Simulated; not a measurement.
# Sn5SiSc2, PBEsol: a self-consistent calculation at fixed positions

Program: an electronic-structure code (development build), plane waves with its own PAW datasets. The cell is a crystal's, with a point defect. It was generated, and needn't be a real material.

## Input

Lengths are in Å, energies in eV and positions fractional. Keys for the starting density, mixing and convergence are left out.

```yaml
crystal:
  lattice:
    - [3.039933, 5.199147, -0.002111]
    - [-3.079326, 5.221891, 0.037357]
    - [-0.02351, -3.454788, 5.777282]
  atoms:
    - { symbol: Sn, position: [0.067098, 0.425668, 0.24619] }
    - { symbol: Si, position: [0.735052, 0.08206, 0.244492] }
    - { symbol: Sn, position: [0.406694, 0.749133, 0.230776] }
    - { symbol: Sn, position: [0.914802, 0.580055, 0.763975] }
    - { symbol: Sn, position: [0.246173, 0.919395, 0.760604] }
    - { symbol: Sn, position: [0.593695, 0.256017, 0.756074] }
    - { symbol: Sc, position: [0.330946, 0.346137, 0.01712] }
    - { symbol: Sc, position: [0.667374, 0.663409, 0.993158] }
kpoints:
  mp_grid: { grid: [4, 4, 3], shift: [0.0, 0.0, 0.0] }
magnetization:
  spin_polarized: false
scf:
  occupations: { method: tetrahedron }
  lower_state_search: "off"
hamiltonian:
  pseudopotentials: { kind: paw }
  xc: pbesol
basis:
  ecutwfc: 420
```

## Result

- Free energy: -34583.9589 eV per cell, -4322.9949 eV per atom (its zero depends on the PAW datasets)
- Valence electrons: 96
- k-points at the start of the run: 26
- Spin: not polarised

Electrons near each atom are the smooth valence density's integral over a sphere (radii in Å: Sn 1.40, Si 1.40, Sc 1.40). The spheres may overlap, only waves up to 11 Å⁻¹ are summed, and the values aren't ionic charges.

| Atom | Electrons |
|---|---|
| Sn 1 | 12.39 |
| Si 2 | 3.06 |
| Sn 3 | 12.40 |
| Sn 4 | 12.44 |
| Sn 5 | 12.33 |
| Sn 6 | 12.34 |
| Sc 7 | 10.59 |
| Sc 8 | 10.77 |

Long-wave Fourier components of the smooth valence density, as its integral over the cell times exp(-iG·r), in electrons:

| h k l | d, Å | Re | Im |
|---|---|---|---|
| 0 0 1 | 5.789 | 22.7 | 8.34 |
| 0 1 0 | 5.084 | -18.1 | 4.88 |
| 1 0 0 | 5.023 | -7.55 | -7.51 |
| 1 1 -1 | 4.981 | -2.80 | -6.45 |
| 1 0 -1 | 4.514 | 1.10 | -0.83 |
| 0 1 -1 | 4.491 | -13.5 | -5.66 |
| 1 1 0 | 4.481 | -10.6 | -7.97 |
| 0 1 1 | 3.381 | -4.45 | 8.31 |
| 1 0 1 | 3.336 | -15.8 | -0.56 |
| 1 1 -2 | 3.325 | -4.55 | 7.97 |
| 1 -1 0 | 3.059 | -9.57 | -6.80 |
| 1 2 -1 | 3.030 | -6.66 | -6.46 |
| 2 1 -1 | 3.011 | -7.36 | 5.21 |
| 1 0 -2 | 2.909 | -4.34 | 3.77 |

This state isn't known to be the ground state.
